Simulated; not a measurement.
# H8Se4, r2SCAN: a self-consistent calculation at fixed positions

Program: an electronic-structure code (development build), plane waves with its own PAW datasets. The cell is a stack of two films. It was generated, and needn't be a real material.

## Input

Lengths are in Å, energies in eV and positions fractional. Keys for the starting density, mixing and convergence are left out.

```yaml
crystal:
  lattice:
    - [4.235784, 0.015837, -0.00234]
    - [0.022397, 6.042504, -0.005031]
    - [-0.004719, -0.007172, 8.514068]
  atoms:
    - { symbol: H, position: [0.871527, 0.850898, 0.117946] }
    - { symbol: H, position: [0.364654, 0.362003, 0.366797] }
    - { symbol: H, position: [0.892181, 0.359487, 0.121179] }
    - { symbol: H, position: [0.379582, 0.860141, 0.364088] }
    - { symbol: Se, position: [0.37382, 0.59392, 0.122043] }
    - { symbol: Se, position: [0.873751, 0.105074, 0.367244] }
    - { symbol: Se, position: [0.180056, 0.247924, 0.619627] }
    - { symbol: Se, position: [0.68083, 0.731308, 0.86855] }
    - { symbol: H, position: [0.687714, 0.979825, 0.622571] }
    - { symbol: H, position: [0.184305, 0.49759, 0.873428] }
    - { symbol: H, position: [0.675532, 0.483715, 0.618731] }
    - { symbol: H, position: [0.183828, 0.986992, 0.871827] }
kpoints:
  mp_grid: { grid: [4, 3, 2], shift: [0.0, 0.5, 0.5] }
magnetization:
  spin_polarized: false
scf:
  occupations: { method: fermi_dirac }
  lower_state_search: "off"
hamiltonian:
  pseudopotentials: { kind: paw }
  xc: r2scan
basis:
  ecutwfc: 500
```

## Result

- Free energy: -22022.5648 eV per cell, -1835.2137 eV per atom (its zero depends on the PAW datasets)
- Energy extrapolated to zero smearing: -22022.4976 eV per cell
- Valence electrons: 72
- k-points at the start of the run: 12
- Spin: not polarised

Electrons near each atom are the smooth valence density's integral over a sphere (radii in Å: H 0.66, Se 1.40). The spheres may overlap, only waves up to 11 Å⁻¹ are summed, and the values aren't ionic charges.

| Atom | Electrons |
|---|---|
| H 1 | 0.43 |
| H 2 | 0.43 |
| H 3 | 0.42 |
| H 4 | 0.42 |
| Se 5 | 14.55 |
| Se 6 | 14.54 |
| Se 7 | 14.54 |
| Se 8 | 14.55 |
| H 9 | 0.43 |
| H 10 | 0.44 |
| H 11 | 0.42 |
| H 12 | 0.42 |

Long-wave Fourier components of the smooth valence density, as the integral over the cell of the density times exp(-iG·r), in electrons:

| h k l | d, Å | Re | Im |
|---|---|---|---|
| 0 0 1 | 8.514 | 0.00 | -0.30 |
| 0 1 0 | 6.042 | -2.10 | -0.79 |
| 0 1 -1 | 4.931 | -14.9 | 31.1 |
| 0 1 1 | 4.924 | -18.0 | 28.9 |
| 0 0 2 | 4.257 | -0.99 | -0.08 |
| 1 0 0 | 4.236 | 0.10 | -0.05 |
| 1 0 -1 | 3.794 | -16.7 | 3.62 |
| 1 0 1 | 3.791 | -17.2 | 2.40 |
| 0 1 -2 | 3.483 | 8.47 | -18.3 |
| 1 1 0 | 3.481 | 2.48 | -7.33 |
| 0 1 2 | 3.477 | -10.8 | 16.7 |
| 1 -1 0 | 3.456 | 25.2 | 31.5 |
| 1 1 -1 | 3.224 | -9.01 | 29.9 |
| 1 1 1 | 3.220 | 11.6 | -29.4 |

This state isn't known to be the ground state.
